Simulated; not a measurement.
# OsF6K, a composed functional: a self-consistent calculation at fixed positions

Program: an electronic-structure code (development build), plane waves with its own PAW datasets. The cell is a slab in vacuum. It was generated, and needn't be a real material.

## Input

Lengths are in Å, energies in eV and positions fractional. Keys for the starting density, mixing and convergence are left out.

```yaml
crystal:
  lattice:
    - [4.90613, 0.0, 0.0]
    - [-0.660248, -4.885641, 0.0]
    - [0.0, 0.0, 20.60793465]
  atoms:
    - { symbol: Os, position: [0.880244, 0.897308, 0.51596781] }
    - { symbol: F, position: [0.654954, 0.019281, 0.47988343] }
    - { symbol: F, position: [0.044258, 0.723305, 0.46174957] }
    - { symbol: F, position: [0.6755, 0.603592, 0.55311888] }
    - { symbol: F, position: [0.154019, 0.770235, 0.56405754] }
    - { symbol: F, position: [0.74341, 0.087121, 0.58753751] }
    - { symbol: F, position: [0.099779, 0.206556, 0.50363212] }
    - { symbol: K, position: [0.484451, 0.503991, 0.41246249] }
kpoints:
  mp_grid: { grid: [4, 4, 1], shift: [0.0, 0.5, 0.0] }
magnetization:
  spin_polarized: true
scf:
  occupations: { method: fermi_dirac }
hamiltonian:
  pseudopotentials: { kind: paw }
  xc:
    exchange: { pbe: { weight: 1.0, kappa: 0.829, mu: 0.1652 } }
    correlation: pbe
efield:
  axis: 3
  dipole_correction: true
basis:
  ecutwfc: 420
```

## Result

- Free energy: -17637.8291 eV per cell, -2204.7286 eV per atom (its zero depends on the PAW datasets)
- Energy extrapolated to zero smearing: -17637.7782 eV per cell
- Valence electrons: 67
- k-points at the start of the run: 8
- Spin: collinear
- Total spin moment of the cell: about 2.7 μB

Electrons near each atom are the smooth valence density's integral over a sphere (radii in Å: Os 1.40, F 0.96, K 1.40). The spheres may overlap, only waves up to 11 Å⁻¹ are summed, and the values aren't ionic charges. The spin moments are the program's own, from other spheres that don't overlap.

| Atom | Electrons | Spin moment, μB |
|---|---|---|
| Os 1 | 18.49 | 0.70 |
| F 2 | 7.25 | 0.16 |
| F 3 | 6.96 | 0.11 |
| F 4 | 6.75 | 0.13 |
| F 5 | 6.76 | 0.11 |
| F 6 | 6.69 | 0.12 |
| F 7 | 6.83 | 0.09 |
| K 8 | 7.79 | 0.01 |

Long-wave Fourier components of the smooth valence density, as its integral over the cell times exp(-iG·r), in electrons:

| h k l | d, Å | Re | Im |
|---|---|---|---|
| 0 0 1 | 20.608 | -62.7 | 3.46 |
| 0 0 2 | 10.304 | 51.3 | -6.63 |
| 0 0 3 | 6.869 | -36.0 | 8.83 |
| 0 0 4 | 5.152 | 20.7 | -9.42 |
| 0 1 0 | 4.886 | 11.1 | 13.8 |
| 1 0 0 | 4.862 | 10.4 | 14.2 |
| 0 1 1 | 4.754 | -12.4 | -7.75 |
| 0 1 -1 | 4.754 | -10.3 | -18.7 |
| 1 0 1 | 4.732 | -15.0 | -9.52 |
| 1 0 -1 | 4.732 | -7.09 | -17.1 |
| 0 1 2 | 4.415 | 14.1 | 2.55 |
| 0 1 -2 | 4.415 | 9.72 | 20.4 |
| 1 0 2 | 4.397 | 19.3 | 4.57 |
| 1 0 -2 | 4.397 | 5.75 | 17.2 |

This state isn't known to be the ground state.
